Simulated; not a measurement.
# Ba2CaOsO6, HSE06: a self-consistent calculation at fixed positions

Program: an electronic-structure code (development build), plane waves with its own PAW datasets. The cell is strained, with displaced atoms. It was generated, and needn't be a real material.

## Input

Lengths are in Å, energies in eV and positions fractional. Keys for the starting density, mixing and convergence are left out.

```yaml
crystal:
  lattice:
    - [0.102998, 4.429803, 4.332904]
    - [4.490507, -0.017342, 4.453244]
    - [4.220119, 4.279755, 0.253047]
  atoms:
    - { symbol: Ba, position: [0.314109, 0.253257, 0.208678] }
    - { symbol: Ba, position: [0.77067, 0.746331, 0.743906] }
    - { symbol: Ca, position: [0.508861, 0.486103, 0.526563] }
    - { symbol: Os, position: [0.001236, 0.002285, 0.978312] }
    - { symbol: O, position: [0.760124, 0.24511, 0.202026] }
    - { symbol: O, position: [0.233931, 0.773474, 0.225772] }
    - { symbol: O, position: [0.271854, 0.79085, 0.728062] }
    - { symbol: O, position: [0.767528, 0.212557, 0.802112] }
    - { symbol: O, position: [0.202038, 0.2296, 0.783899] }
    - { symbol: O, position: [0.73975, 0.771408, 0.210921] }
kpoints:
  mp_grid: { grid: [2, 2, 3], shift: [0, 0, 0] }
magnetization:
  spin_polarized: false
scf:
  occupations: { method: gaussian, width: 0.011 }
hamiltonian:
  pseudopotentials: { kind: paw }
  xc: hse06
basis:
  ecutwfc: 420
```

## Result

The hybrid ran on the mesh above. Its free energy and density were then corrected to a 4×4×4 mesh, by adding the change that a PBE run showed between the two meshes.

- Free energy: -28520.3109 eV per cell, -2852.0311 eV per atom (its zero depends on the PAW datasets)
- Valence electrons: 82
- k-points at the start of the run: 8
- Spin: not polarised

Electrons near each atom are the smooth valence density's integral over a sphere (radii in Å: Ba 1.40, Ca 1.40, Os 1.40, O 0.95). The spheres may overlap, only waves up to 11 Å⁻¹ are summed, and the values aren't ionic charges.

| Atom | Electrons |
|---|---|
| Ba 1 | 7.36 |
| Ba 2 | 7.31 |
| Ca 3 | 8.62 |
| Os 4 | 15.50 |
| O 5 | 5.67 |
| O 6 | 5.61 |
| O 7 | 5.68 |
| O 8 | 5.82 |
| O 9 | 5.74 |
| O 10 | 5.65 |

Long-wave Fourier components of the smooth valence density, as its integral over the cell times exp(-iG·r), in electrons:

| h k l | d, Å | Re | Im |
|---|---|---|---|
| 0 1 0 | 5.132 | 9.73 | -0.79 |
| 1 1 1 | 5.106 | 10.2 | 2.32 |
| 1 0 0 | 4.939 | 5.06 | 1.05 |
| 0 0 1 | 4.716 | 11.8 | 2.83 |
| 1 0 1 | 4.359 | 18.4 | 5.58 |
| 0 1 1 | 4.289 | 18.3 | -2.29 |
| 1 1 0 | 4.253 | 18.7 | -0.81 |
| 1 2 1 | 3.162 | 14.1 | -1.13 |
| 1 -1 0 | 3.121 | 12.9 | -0.67 |
| 2 1 1 | 3.096 | 12.7 | -6.60 |
| 1 1 2 | 2.997 | 12.5 | 1.81 |
| 0 1 -1 | 2.995 | 12.5 | -4.73 |
| 1 0 -1 | 2.895 | 11.4 | -0.95 |
| 0 2 1 | 2.675 | 0.71 | 0.76 |

This state isn't known to be the ground state.
